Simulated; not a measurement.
# As2F8Cu2, a composed functional: a self-consistent calculation at fixed positions

Program: an electronic-structure code (development build), plane waves with its own PAW datasets. The cell is a known structure type with other elements put in, then strained and with its atoms displaced. It was generated, and needn't be a real material.

## Input

Lengths are in Å, energies in eV and positions fractional. Keys for the starting density, mixing and convergence are left out.

```yaml
crystal:
  lattice:
    - [0.081751, 5.404833, 0.048958]
    - [5.39591, 0.081751, -0.092564]
    - [2.826359, 2.696997, -5.23492]
  atoms:
    - { symbol: As, position: [0.252168, 0.243682, 0.496433] }
    - { symbol: As, position: [0.747009, 0.751434, 0.498131] }
    - { symbol: F, position: [0.782574, 0.288452, 0.761562] }
    - { symbol: F, position: [0.287828, 0.469402, 0.749809] }
    - { symbol: F, position: [0.446719, 0.959455, 0.753428] }
    - { symbol: F, position: [0.961709, 0.779015, 0.761057] }
    - { symbol: F, position: [0.707868, 0.537845, 0.253484] }
    - { symbol: F, position: [0.220351, 0.707742, 0.24938] }
    - { symbol: F, position: [0.049135, 0.215597, 0.246478] }
    - { symbol: F, position: [0.552208, 0.043042, 0.233253] }
    - { symbol: Cu, position: [0.507079, 0.011874, 0.991186] }
    - { symbol: Cu, position: [0.984721, 0.494253, 0.002978] }
kpoints:
  mp_grid: { grid: [4, 4, 4], shift: [0.5, 0.0, 0.5] }
magnetization:
  spin_polarized: false
scf:
  occupations: { method: fermi_dirac }
  lower_state_search: "off"
hamiltonian:
  pseudopotentials: { kind: paw }
  xc: { exchange: { rpw86: 0.7, slater: 0.3 }, correlation: pbesol }
basis:
  ecutwfc: 420
```

## Result

- Free energy: -29391.6720 eV per cell, -2449.3060 eV per atom (its zero depends on the PAW datasets)
- Energy extrapolated to zero smearing: -29391.6021 eV per cell
- Valence electrons: 124
- k-points at the start of the run: 32
- Spin: not polarised

Electrons near each atom are the smooth valence density's integral over a sphere (radii in Å: As 1.40, F 0.96, Cu 1.40). The spheres may overlap, only waves up to 11 Å⁻¹ are summed, and the values aren't ionic charges.

| Atom | Electrons |
|---|---|
| As 1 | 13.29 |
| As 2 | 13.27 |
| F 3 | 6.73 |
| F 4 | 6.66 |
| F 5 | 6.66 |
| F 6 | 6.75 |
| F 7 | 6.67 |
| F 8 | 6.66 |
| F 9 | 6.69 |
| F 10 | 6.69 |
| Cu 11 | 20.06 |
| Cu 12 | 20.31 |

Long-wave Fourier components of the smooth valence density, as its integral over the cell times exp(-iG·r), in electrons:

| h k l | d, Å | Re | Im |
|---|---|---|---|
| 0 0 1 | 5.210 | 10.7 | 0.21 |
| 0 1 1 | 4.857 | -0.52 | -1.02 |
| 1 0 0 | 4.833 | -0.95 | 1.80 |
| 1 0 1 | 4.760 | 0.69 | 2.01 |
| 0 1 0 | 4.723 | -0.28 | -1.63 |
| 1 1 1 | 3.876 | -21.6 | 0.78 |
| 1 -1 0 | 3.759 | -22.3 | -1.65 |
| 1 1 2 | 3.127 | -49.4 | -0.87 |
| 1 -1 -1 | 3.103 | -51.5 | 0.55 |
| 1 1 0 | 3.093 | -48.6 | -0.43 |
| 1 -1 1 | 2.996 | -48.1 | -2.90 |
| 0 1 2 | 2.967 | 0.90 | -0.79 |
| 1 0 -1 | 2.947 | -0.14 | 3.20 |
| 1 0 2 | 2.897 | -0.59 | 1.84 |

This state isn't known to be the ground state.
